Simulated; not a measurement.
# Mn2, PBE: a self-consistent calculation at fixed positions

Program: an electronic-structure code (development build), plane waves with its own PAW datasets. The cell is a known structure type with other elements put in, at an estimated volume. It was generated, and needn't be a real material.

## Input

Lengths are in Å, energies in eV and positions fractional. Keys for the starting density, mixing and convergence are left out.

```yaml
crystal:
  lattice:
    - [2.6968298, 0.0, 0.0]
    - [0.0, 2.6968298, 0.0]
    - [0.0, 0.0, 3.81389328]
  atoms:
    - { symbol: Mn, position: [0.0, 0.0, 0.0], spin: 3.98, spin_axis: [0.99491, 0.00333, 0.10075] }
    - { symbol: Mn, position: [0.5, 0.5, 0.5], spin: 3.98, spin_axis: [0.40277, -0.16909, -0.89955] }
kpoints:
  mp_grid: { grid: [7, 7, 5], shift: [0.5, 0.5, 0.5] }
magnetization:
  noncollinear: true
  spin_orbit: false
scf:
  occupations: { method: fermi_dirac }
hamiltonian:
  pseudopotentials: { kind: paw }
  xc: pbe
basis:
  ecutwfc: 420
```

## Result

The moments were held by a constraint that the input above leaves out: spin_locking {"lock_directions": true}.

- Free energy: -7796.9027 eV per cell, -3898.4513 eV per atom (its zero depends on the PAW datasets)
- Energy extrapolated to zero smearing: -7796.8445 eV per cell
- Valence electrons: 30
- k-points at the start of the run: 30
- Spin: spinor wavefunctions
- Total spin moment of the cell: about (3.7, -0.4, -2.1) μB

Electrons near each atom are the smooth valence density's integral over a sphere (radii in Å: Mn 1.40). The spheres may overlap, only waves up to 11 Å⁻¹ are summed, and the values aren't ionic charges. The spin moments are the program's own, under a smooth weight round each atom that overlaps its neighbours', so an atom can show some of a neighbour's spin and they needn't add up to the total.

| Atom | Electrons | Spin moment (x, y, z), μB |
|---|---|---|
| Mn 1 | 14.49 | 2.44, 0.00, 0.21 |
| Mn 2 | 14.49 | 1.02, -0.41, -2.19 |

Long-wave Fourier components of the smooth valence density, as its integral over the cell times exp(-iG·r), in electrons:

| h k l | d, Å | Re | Im |
|---|---|---|---|
| 0 1 1 | 2.202 | 16.3 | 0.00 |
| 0 1 -1 | 2.202 | 16.3 | 0.00 |
| 1 0 1 | 2.202 | 16.3 | 0.00 |
| 1 0 -1 | 2.202 | 16.3 | 0.00 |
| 0 0 2 | 1.907 | 14.2 | 0.00 |
| 1 1 0 | 1.907 | 14.2 | 0.00 |
| 1 -1 0 | 1.907 | 14.2 | 0.00 |
| 1 1 2 | 1.348 | 8.75 | 0.00 |
| 1 1 -2 | 1.348 | 8.75 | 0.00 |
| 1 -1 2 | 1.348 | 8.75 | 0.00 |
| 1 -1 -2 | 1.348 | 8.75 | 0.00 |
| 0 2 0 | 1.348 | 8.71 | 0.00 |
| 2 0 0 | 1.348 | 8.71 | 0.00 |
| 0 1 3 | 1.150 | 6.12 | 0.00 |
